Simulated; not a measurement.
# Er4Au2Bi6, a composed functional: a self-consistent calculation at fixed positions

Program: an electronic-structure code (development build), plane waves with its own PAW datasets. The cell is a known structure type with other elements put in, at an estimated volume. It was generated, and needn't be a real material.

## Input

Lengths are in Å, energies in eV and positions fractional. Keys for the starting density, mixing and convergence are left out.

```yaml
crystal:
  lattice:
    - [-4.56935013, 7.9139206, 0.0]
    - [4.56935013, 0.0, 4.79576637]
    - [4.56935013, 7.9139206, 0.0]
  atoms:
    - { symbol: Er, position: [0.24852, 0.49704, 0.75148] }
    - { symbol: Er, position: [0.75148, 0.50296, 0.24852] }
    - { symbol: Er, position: [0.25, 0.5, 0.25] }
    - { symbol: Er, position: [0.75, 0.5, 0.75] }
    - { symbol: Au, position: [0.66662, 0.0, 0.66662] }
    - { symbol: Au, position: [0.33338, 0.0, 0.33338] }
    - { symbol: Bi, position: [0.1647, 0.0, 0.1647] }
    - { symbol: Bi, position: [0.8353, 0.0, 0.8353] }
    - { symbol: Bi, position: [0.83414, 0.0, 0.33054] }
    - { symbol: Bi, position: [0.16586, 0.0, 0.66946] }
    - { symbol: Bi, position: [0.66946, 0.0, 0.16586] }
    - { symbol: Bi, position: [0.33054, 0.0, 0.83414] }
kpoints:
  mp_grid: { grid: [3, 4, 3], shift: [0.5, 0.0, 0.5] }
magnetization:
  spin_polarized: false
scf:
  occupations: { method: gaussian, width: 0.2375 }
  lower_state_search: "off"
hamiltonian:
  pseudopotentials: { kind: paw }
  xc: { exchange: { rpbe: 0.67, rpw86: 0.33 }, correlation: lyp }
basis:
  ecutwfc: 420
```

## Result

- Free energy: -149279.3037 eV per cell, -12439.9420 eV per atom (its zero depends on the PAW datasets)
- Energy extrapolated to zero smearing: -149278.2600 eV per cell
- Valence electrons: 216
- k-points at the start of the run: 14
- Spin: not polarised

Electrons near each atom are the smooth valence density's integral over a sphere (radii in Å: Er 1.40, Au 1.40, Bi 1.40). The spheres may overlap, only waves up to 11 Å⁻¹ are summed, and the values aren't ionic charges.

| Atom | Electrons |
|---|---|
| Er 1 | 19.98 |
| Er 2 | 19.98 |
| Er 3 | 19.94 |
| Er 4 | 19.94 |
| Au 5 | 18.01 |
| Au 6 | 18.01 |
| Bi 7 | 13.23 |
| Bi 8 | 13.23 |
| Bi 9 | 13.23 |
| Bi 10 | 13.23 |
| Bi 11 | 13.23 |
| Bi 12 | 13.23 |

Long-wave Fourier components of the smooth valence density, as its integral over the cell times exp(-iG·r), in electrons:

| h k l | d, Å | Re | Im |
|---|---|---|---|
| 1 0 1 | 7.914 | -3.03 | 0.00 |
| 0 0 1 | 6.104 | -3.13 | 0.00 |
| 0 1 1 | 6.104 | -3.13 | 0.00 |
| 1 0 0 | 6.104 | -3.13 | 0.00 |
| 1 -1 0 | 6.104 | -3.13 | 0.00 |
| 0 1 0 | 4.796 | 26.7 | 0.00 |
| 1 -1 -1 | 4.569 | 8.52 | 0.00 |
| 1 0 2 | 4.125 | 8.70 | 0.00 |
| 2 0 1 | 4.125 | 8.70 | 0.00 |
| 2 -1 1 | 4.125 | 8.70 | 0.00 |
| 1 1 2 | 4.125 | 8.70 | 0.00 |
| 1 -1 1 | 4.101 | -3.27 | 0.00 |
| 1 1 1 | 4.101 | -3.27 | 0.00 |
| 0 1 2 | 3.957 | 22.7 | 0.00 |

This state isn't known to be the ground state.
